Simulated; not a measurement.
# SrTe, r2SCAN: a self-consistent calculation at fixed positions

Program: an electronic-structure code (development build), plane waves with its own PAW datasets. The cell is a known structure type with other elements put in, at an estimated volume. It was generated, and needn't be a real material.

## Input

Lengths are in Å, energies in eV and positions fractional. Keys for the starting density, mixing and convergence are left out.

```yaml
crystal:
  lattice:
    - [0.0, 3.256336, 3.256336]
    - [3.256336, 0.0, 3.256336]
    - [3.256336, 3.256336, 0.0]
  atoms:
    - { symbol: Sr, position: [0.0, 0.0, 0.0] }
    - { symbol: Te, position: [0.5, 0.5, 0.5] }
kpoints:
  mp_grid: { grid: [5, 5, 5], shift: [0.0, 0.0, 0.0] }
magnetization:
  spin_polarized: false
scf:
  occupations: { method: fermi_dirac }
  lower_state_search: "off"
hamiltonian:
  pseudopotentials: { kind: paw }
  xc: r2scan
basis:
  ecutwfc: 500
```

## Result

- Free energy: -10553.9558 eV per cell, -5276.9779 eV per atom (its zero depends on the PAW datasets)
- Energy extrapolated to zero smearing: -10553.9558 eV per cell
- Valence electrons: 26
- k-points at the start of the run: 10
- Spin: not polarised

Electrons near each atom are the smooth valence density's integral over a sphere (radii in Å: Sr 1.40, Te 1.40). The spheres may overlap, only waves up to 11 Å⁻¹ are summed, and the values aren't ionic charges.

| Atom | Electrons |
|---|---|
| Sr 1 | 8.03 |
| Te 2 | 14.31 |

Long-wave Fourier components of the smooth valence density, as its integral over the cell times exp(-iG·r), in electrons:

| h k l | d, Å | Re | Im |
|---|---|---|---|
| 1 1 1 | 3.760 | -5.48 | 0.00 |
| 0 0 1 | 3.760 | -5.48 | 0.00 |
| 0 1 0 | 3.760 | -5.48 | 0.00 |
| 1 0 0 | 3.760 | -5.48 | 0.00 |
| 0 1 1 | 3.256 | 15.2 | 0.00 |
| 1 0 1 | 3.256 | 15.2 | 0.00 |
| 1 1 0 | 3.256 | 15.2 | 0.00 |
| 0 1 -1 | 2.303 | 10.2 | 0.00 |
| 1 0 -1 | 2.303 | 10.2 | 0.00 |
| 1 1 2 | 2.303 | 10.2 | 0.00 |
| 1 2 1 | 2.303 | 10.2 | 0.00 |
| 1 -1 0 | 2.303 | 10.2 | 0.00 |
| 2 1 1 | 2.303 | 10.2 | 0.00 |
| 0 1 2 | 1.964 | -3.50 | 0.00 |

This state isn't known to be the ground state.
